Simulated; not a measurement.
# Sn4Ce2Li2, PBE: a self-consistent calculation at fixed positions

Program: an electronic-structure code (development build), plane waves with its own PAW datasets. The cell is strained, with displaced atoms. It was generated, and needn't be a real material.

## Input

Lengths are in Å, energies in eV and positions fractional. Keys for the starting density, mixing and convergence are left out.

```yaml
crystal:
  lattice:
    - [4.45225, -0.050805, -0.121187]
    - [2.329381, -8.798375, 0.197345]
    - [0.123341, 0.129169, -4.608289]
  atoms:
    - { symbol: Sn, position: [0.514245, 0.064788, 0.757746] }
    - { symbol: Sn, position: [0.590661, 0.904163, 0.238303] }
    - { symbol: Ce, position: [0.083915, 0.798907, 0.761235] }
    - { symbol: Ce, position: [0.904132, 0.194043, 0.2586] }
    - { symbol: Sn, position: [0.781854, 0.505463, 0.738238] }
    - { symbol: Sn, position: [0.217875, 0.522587, 0.312156] }
    - { symbol: Li, position: [0.312753, 0.357619, 0.7006] }
    - { symbol: Li, position: [0.693672, 0.63916, 0.216392] }
kpoints:
  mp_grid: { grid: [4, 2, 4], shift: [0.5, 0.5, 0.5] }
magnetization:
  spin_polarized: false
scf:
  occupations: { method: fermi_dirac }
  lower_state_search: "off"
hamiltonian:
  pseudopotentials: { kind: paw }
  xc: pbe
basis:
  ecutwfc: 420
```

## Result

- Free energy: -37659.5672 eV per cell, -4707.4459 eV per atom (its zero depends on the PAW datasets)
- Energy extrapolated to zero smearing: -37659.3237 eV per cell
- Valence electrons: 86
- k-points at the start of the run: 16
- Spin: not polarised

Electrons near each atom are the smooth valence density's integral over a sphere (radii in Å: Sn 1.40, Ce 1.40, Li 1.40). The spheres may overlap, only waves up to 11 Å⁻¹ are summed, and the values aren't ionic charges.

| Atom | Electrons |
|---|---|
| Sn 1 | 12.52 |
| Sn 2 | 12.54 |
| Ce 3 | 9.39 |
| Ce 4 | 9.29 |
| Sn 5 | 12.44 |
| Sn 6 | 12.46 |
| Li 7 | 3.24 |
| Li 8 | 3.48 |

Long-wave Fourier components of the smooth valence density, as the integral over the cell of the density times exp(-iG·r), in electrons:

| h k l | d, Å | Re | Im |
|---|---|---|---|
| 0 1 0 | 8.760 | 0.10 | 4.64 |
| 0 0 1 | 4.597 | -3.69 | 0.77 |
| 0 2 0 | 4.380 | 19.1 | -2.04 |
| 1 1 0 | 4.336 | -13.8 | 5.70 |
| 1 0 0 | 4.284 | -4.51 | 7.09 |
| 0 1 -1 | 4.172 | 4.83 | 1.47 |
| 0 1 1 | 3.976 | 7.09 | 1.32 |
| 1 2 0 | 3.582 | -11.5 | 1.21 |
| 1 -1 0 | 3.495 | -15.6 | 5.04 |
| 0 2 -1 | 3.268 | -6.17 | -2.83 |
| 1 0 1 | 3.245 | -5.15 | 2.61 |
| 1 1 1 | 3.218 | 1.83 | -3.81 |
| 1 1 -1 | 3.095 | -3.06 | -2.13 |
| 0 2 1 | 3.083 | -0.26 | 3.93 |

This state isn't known to be the ground state. Spin polarisation was switched off, and a magnetic state may lie much lower.
